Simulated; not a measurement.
# Mo4Li4S8, PBE: a self-consistent calculation at fixed positions

Program: an electronic-structure code (development build), plane waves with its own PAW datasets. The cell matches entry 1531962 of the Crystallography Open Database, at 0.993 times its volume per atom.

## Input

Lengths are in Å, energies in eV and positions fractional. Keys for the starting density, mixing and convergence are left out.

```yaml
crystal:
  lattice:
    - [3.755169, 5.513815, 0.0]
    - [-3.191107, 5.513815, 0.0]
    - [0.101196, 0.234575, 6.229752]
  atoms:
    - { symbol: Mo, position: [0.506, 0.2282, 0.5138] }
    - { symbol: Mo, position: [0.494, 0.7718, 0.4862] }
    - { symbol: Li, position: [0.03, 0.7181, 0.013] }
    - { symbol: Li, position: [0.97, 0.2819, 0.987] }
    - { symbol: Mo, position: [0.9187, 0.8064, 0.4977] }
    - { symbol: Mo, position: [0.0813, 0.1936, 0.5023] }
    - { symbol: S, position: [0.1033, 0.4336, 0.7569] }
    - { symbol: S, position: [0.8967, 0.5664, 0.2431] }
    - { symbol: S, position: [0.6638, 0.899, 0.7863] }
    - { symbol: S, position: [0.3362, 0.101, 0.2137] }
    - { symbol: S, position: [0.1349, 0.8809, 0.771] }
    - { symbol: S, position: [0.8651, 0.1191, 0.229] }
    - { symbol: S, position: [0.6979, 0.3757, 0.7441] }
    - { symbol: S, position: [0.3021, 0.6243, 0.2559] }
    - { symbol: Li, position: [0.537, 0.1986, 0.009] }
    - { symbol: Li, position: [0.463, 0.8014, 0.991] }
kpoints:
  mp_grid: { grid: [3, 3, 3], shift: [0.5, 0.0, 0.0] }
magnetization:
  spin_polarized: false
scf:
  occupations: { method: fermi_dirac }
  lower_state_search: "off"
hamiltonian:
  pseudopotentials: { kind: paw }
  xc: pbe
basis:
  ecutwfc: 420
```

## Result

- Free energy: -27869.1123 eV per cell, -1741.8195 eV per atom (its zero depends on the PAW datasets)
- Energy extrapolated to zero smearing: -27869.0796 eV per cell
- Valence electrons: 116
- k-points at the start of the run: 14
- Spin: not polarised

Electrons near each atom are the smooth valence density's integral over a sphere (radii in Å: Mo 1.40, Li 1.40, S 1.32). The spheres may overlap, only waves up to 11 Å⁻¹ are summed, and the values aren't ionic charges.

| Atom | Electrons |
|---|---|
| Mo 1 | 12.51 |
| Mo 2 | 12.51 |
| Li 3 | 3.81 |
| Li 4 | 3.81 |
| Mo 5 | 12.84 |
| Mo 6 | 12.84 |
| S 7 | 5.55 |
| S 8 | 5.55 |
| S 9 | 5.62 |
| S 10 | 5.62 |
| S 11 | 5.49 |
| S 12 | 5.49 |
| S 13 | 5.43 |
| S 14 | 5.43 |
| Li 15 | 3.37 |
| Li 16 | 3.37 |

Long-wave Fourier components of the smooth valence density, as the integral over the cell of the density times exp(-iG·r), in electrons:

| h k l | d, Å | Re | Im |
|---|---|---|---|
| 0 0 1 | 6.230 | -33.9 | 0.00 |
| 1 0 0 | 6.009 | 3.12 | 0.00 |
| 0 1 0 | 5.741 | 11.1 | 0.00 |
| 1 1 0 | 5.510 | -6.44 | 0.00 |
| 1 0 1 | 4.398 | -0.69 | 0.00 |
| 1 0 -1 | 4.255 | 6.10 | 0.00 |
| 0 1 1 | 4.238 | -6.21 | 0.00 |
| 1 1 1 | 4.207 | 2.27 | 0.00 |
| 0 1 -1 | 4.205 | -8.32 | 0.00 |
| 1 1 -1 | 4.052 | 4.71 | 0.00 |
| 1 -1 0 | 3.468 | 1.00 | 0.00 |
| 2 1 0 | 3.316 | -7.86 | 0.00 |
| 1 2 0 | 3.180 | -1.31 | 0.00 |
| 0 0 2 | 3.115 | 17.5 | 0.00 |

This state isn't known to be the ground state.
